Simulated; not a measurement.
# B2Ce2Rh6, PBE: a self-consistent calculation at fixed positions

Program: an electronic-structure code (development build), plane waves with its own PAW datasets. The cell matches entry 1511033 of the Crystallography Open Database, at 0.989 times its volume per atom.

## Input

Lengths are in Å, energies in eV and positions fractional. Keys for the starting density, mixing and convergence are left out.

```yaml
crystal:
  lattice:
    - [4.19740434, 0.0, 0.0]
    - [0.0, 4.19740434, 0.0]
    - [0.0, 0.0, 8.39480867]
  atoms:
    - { symbol: B, position: [0.5, 0.5, 0.25] }
    - { symbol: B, position: [0.5, 0.5, 0.75] }
    - { symbol: Ce, position: [0.0, 0.0, 0.0], spin: 1.0 }
    - { symbol: Ce, position: [0.0, 0.0, 0.5], spin: 1.0 }
    - { symbol: Rh, position: [0.0, 0.5, 0.25], spin: 1.0 }
    - { symbol: Rh, position: [0.0, 0.5, 0.75], spin: 1.0 }
    - { symbol: Rh, position: [0.5, 0.0, 0.25], spin: 1.0 }
    - { symbol: Rh, position: [0.5, 0.0, 0.75], spin: 1.0 }
    - { symbol: Rh, position: [0.5, 0.5, 0.0], spin: 1.0 }
    - { symbol: Rh, position: [0.5, 0.5, 0.5], spin: 1.0 }
kpoints:
  mp_grid: { grid: [4, 4, 2], shift: [0.5, 0.5, 0.5] }
magnetization:
  spin_polarized: true
scf:
  occupations: { method: fermi_dirac }
hamiltonian:
  pseudopotentials: { kind: paw }
  xc: pbe
basis:
  ecutwfc: 420
```

## Result

- Free energy: -51888.0217 eV per cell, -5188.8022 eV per atom (its zero depends on the PAW datasets)
- Energy extrapolated to zero smearing: -51887.8695 eV per cell
- Valence electrons: 132
- k-points at the start of the run: 3
- Spin: collinear
- Total spin moment of the cell: about 0.1 μB

Electrons near each atom are the smooth valence density's integral over a sphere (radii in Å: B 1.15, Ce 1.40, Rh 1.40). The spheres may overlap, only waves up to 11 Å⁻¹ are summed, and the values aren't ionic charges. The spin moments are the program's own, from other spheres that don't overlap.

| Atom | Electrons | Spin moment, μB |
|---|---|---|
| B 1 | 3.39 | 0.00 |
| B 2 | 3.39 | 0.00 |
| Ce 3 | 9.47 | 0.04 |
| Ce 4 | 9.47 | 0.04 |
| Rh 5 | 16.51 | 0.00 |
| Rh 6 | 16.51 | 0.00 |
| Rh 7 | 16.51 | 0.00 |
| Rh 8 | 16.51 | 0.00 |
| Rh 9 | 16.51 | 0.00 |
| Rh 10 | 16.51 | 0.00 |

Long-wave Fourier components of the smooth valence density, as its integral over the cell times exp(-iG·r), in electrons:

| h k l | d, Å | Re | Im |
|---|---|---|---|
| 0 1 0 | 4.197 | -16.3 | 0.00 |
| 1 0 0 | 4.197 | -16.3 | 0.00 |
| 0 0 2 | 4.197 | -16.3 | 0.00 |
| 1 1 0 | 2.968 | -9.74 | 0.00 |
| 1 -1 0 | 2.968 | -9.74 | 0.00 |
| 0 1 2 | 2.968 | -9.74 | 0.00 |
| 0 1 -2 | 2.968 | -9.74 | 0.00 |
| 1 0 2 | 2.968 | -9.74 | 0.00 |
| 1 0 -2 | 2.968 | -9.74 | 0.00 |
| 1 1 2 | 2.423 | 55.7 | 0.00 |
| 1 1 -2 | 2.423 | 55.7 | 0.00 |
| 1 -1 2 | 2.423 | 55.7 | 0.00 |
| 1 -1 -2 | 2.423 | 55.7 | 0.00 |
| 0 2 0 | 2.099 | 47.7 | 0.00 |

This state isn't known to be the ground state. An open f shell has many self-consistent states, and a run often ends in a higher one.
